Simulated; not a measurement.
# Ag4As6Cl2, r2SCAN: a self-consistent calculation at fixed positions

Program: an electronic-structure code (development build), plane waves with its own PAW datasets. The cell is a known structure type with other elements put in, at an estimated volume, with no exact symmetry. It was generated, and needn't be a real material.

## Input

Lengths are in Å, energies in eV and positions fractional. Keys for the starting density, mixing and convergence are left out.

```yaml
crystal:
  lattice:
    - [3.94316336, 4.49688221, -0.04223279]
    - [3.92513895, -4.48100772, -0.04337221]
    - [1.56704312, 0.00204976, -7.53274358]
  atoms:
    - { symbol: Ag, position: [0.152059, 0.854206, 0.988918] }
    - { symbol: Ag, position: [0.837898, 0.159957, 0.49105] }
    - { symbol: Ag, position: [0.64925, 0.363705, 0.912347] }
    - { symbol: Ag, position: [0.351198, 0.638768, 0.422022] }
    - { symbol: As, position: [0.15473, 0.072338, 0.681778] }
    - { symbol: As, position: [0.083943, 0.164142, 0.190223] }
    - { symbol: As, position: [0.022951, 0.437656, 0.967858] }
    - { symbol: As, position: [0.45006, 0.047254, 0.466238] }
    - { symbol: As, position: [0.40873, 0.321454, 0.235725] }
    - { symbol: As, position: [0.328902, 0.422775, 0.741655] }
    - { symbol: Cl, position: [0.633979, 0.883069, 0.956246] }
    - { symbol: Cl, position: [0.8839, 0.611678, 0.460506] }
kpoints:
  mp_grid: { grid: [3, 3, 3], shift: [0.0, 0.5, 0.5] }
magnetization:
  spin_polarized: false
scf:
  occupations: { method: fermi_dirac, width: 0.0417 }
  lower_state_search: "off"
hamiltonian:
  pseudopotentials: { kind: paw }
  xc: r2scan
basis:
  ecutwfc: 500
```

## Result

- Free energy: -61769.4312 eV per cell, -5147.4526 eV per atom (its zero depends on the PAW datasets)
- Energy extrapolated to zero smearing: -61769.4163 eV per cell
- Valence electrons: 180
- k-points at the start of the run: 14
- Spin: not polarised

Electrons near each atom are the smooth valence density's integral over a sphere (radii in Å: Ag 1.40, As 1.40, Cl 1.28). The spheres may overlap, only waves up to 11 Å⁻¹ are summed, and the values aren't ionic charges.

| Atom | Electrons |
|---|---|
| Ag 1 | 18.06 |
| Ag 2 | 18.16 |
| Ag 3 | 18.17 |
| Ag 4 | 18.08 |
| As 5 | 14.27 |
| As 6 | 14.47 |
| As 7 | 14.44 |
| As 8 | 14.48 |
| As 9 | 14.45 |
| As 10 | 14.23 |
| Cl 11 | 6.16 |
| Cl 12 | 6.18 |

Long-wave Fourier components of the smooth valence density, as its integral over the cell times exp(-iG·r), in electrons:

| h k l | d, Å | Re | Im |
|---|---|---|---|
| 0 0 1 | 7.515 | -0.72 | 0.95 |
| 1 0 0 | 5.850 | 1.05 | -33.3 |
| 0 1 0 | 5.827 | -1.02 | -36.9 |
| 1 0 1 | 5.031 | 14.2 | 3.74 |
| 0 1 1 | 5.017 | -16.2 | -2.93 |
| 1 -1 0 | 4.489 | 2.28 | -1.33 |
| 1 0 -1 | 4.290 | 21.2 | -3.40 |
| 0 1 -1 | 4.280 | -15.7 | 6.03 |
| 1 -1 -1 | 3.854 | -6.45 | -26.6 |
| 1 -1 1 | 3.853 | 11.3 | -27.5 |
| 1 1 0 | 3.843 | 26.6 | -3.23 |
| 1 1 1 | 3.764 | 0.13 | 0.29 |
| 0 0 2 | 3.758 | 33.8 | 22.7 |
| 1 0 2 | 3.425 | -3.10 | 4.14 |

This state isn't known to be the ground state.
